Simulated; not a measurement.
# Hf10Pd6, BLYP: a self-consistent calculation at fixed positions

Program: an electronic-structure code (development build), plane waves with its own PAW datasets. The cell is a known structure type with other elements put in, at an estimated volume. It was generated, and needn't be a real material.

## Input

Lengths are in Å, energies in eV and positions fractional. Keys for the starting density, mixing and convergence are left out.

```yaml
crystal:
  lattice:
    - [8.072278, 0.0, 0.0]
    - [-4.036139, 6.990799, 0.0]
    - [0.0, 0.0, 5.794205]
  atoms:
    - { symbol: Hf, position: [0.24, 0.0, 0.25] }
    - { symbol: Hf, position: [0.24, 0.24, 0.75] }
    - { symbol: Hf, position: [0.0, 0.24, 0.25] }
    - { symbol: Hf, position: [0.76, 0.0, 0.75] }
    - { symbol: Hf, position: [0.76, 0.76, 0.25] }
    - { symbol: Hf, position: [0.0, 0.76, 0.75] }
    - { symbol: Pd, position: [0.606, 0.0, 0.25] }
    - { symbol: Pd, position: [0.606, 0.606, 0.75] }
    - { symbol: Pd, position: [0.0, 0.606, 0.25] }
    - { symbol: Pd, position: [0.394, 0.0, 0.75] }
    - { symbol: Pd, position: [0.394, 0.394, 0.25] }
    - { symbol: Pd, position: [0.0, 0.394, 0.75] }
    - { symbol: Hf, position: [0.3333, 0.6667, 0.0] }
    - { symbol: Hf, position: [0.6666, 0.3333, 0.5] }
    - { symbol: Hf, position: [0.6667, 0.3333, 0.0] }
    - { symbol: Hf, position: [0.3334, 0.6667, 0.5] }
kpoints:
  mp_grid: { grid: [3, 3, 3], shift: [0.0, 0.0, 0.5] }
magnetization:
  spin_polarized: false
scf:
  occupations: { method: gaussian, width: 0.0279 }
  lower_state_search: "off"
hamiltonian:
  pseudopotentials: { kind: paw }
  xc: blyp
basis:
  ecutwfc: 420
```

## Result

- Free energy: -199382.3569 eV per cell, -12461.3973 eV per atom (its zero depends on the PAW datasets)
- Energy extrapolated to zero smearing: -199382.3507 eV per cell
- Valence electrons: 368
- k-points at the start of the run: 10
- Spin: not polarised

Electrons near each atom are the smooth valence density's integral over a sphere (radii in Å: Hf 1.40, Pd 1.40). The spheres may overlap, only waves up to 11 Å⁻¹ are summed, and the values aren't ionic charges.

| Atom | Electrons |
|---|---|
| Hf 1 | 23.84 |
| Hf 2 | 23.84 |
| Hf 3 | 23.84 |
| Hf 4 | 23.84 |
| Hf 5 | 23.84 |
| Hf 6 | 23.84 |
| Pd 7 | 17.49 |
| Pd 8 | 17.49 |
| Pd 9 | 17.49 |
| Pd 10 | 17.49 |
| Pd 11 | 17.49 |
| Pd 12 | 17.49 |
| Hf 13 | 24.07 |
| Hf 14 | 24.07 |
| Hf 15 | 24.07 |
| Hf 16 | 24.07 |

Long-wave Fourier components of the smooth valence density, as its integral over the cell times exp(-iG·r), in electrons:

| h k l | d, Å | Re | Im |
|---|---|---|---|
| 0 1 0 | 6.991 | -13.0 | 0.00 |
| 1 0 0 | 6.991 | -13.0 | 0.00 |
| 1 -1 0 | 6.991 | -13.0 | 0.00 |
| 1 0 1 | 4.461 | 0.02 | 0.00 |
| 1 0 -1 | 4.461 | 0.02 | 0.00 |
| 1 -1 1 | 4.461 | -0.02 | 0.00 |
| 1 -1 -1 | 4.461 | -0.02 | 0.00 |
| 1 1 0 | 4.036 | 8.95 | 0.00 |
| 1 -2 0 | 4.036 | 8.95 | 0.00 |
| 2 -1 0 | 4.036 | 8.95 | 0.00 |
| 0 2 0 | 3.495 | -37.3 | 0.00 |
| 2 0 0 | 3.495 | -37.2 | 0.00 |
| 2 -2 0 | 3.495 | -37.2 | 0.00 |
| 1 1 1 | 3.312 | -13.5 | 0.00 |

This state isn't known to be the ground state.
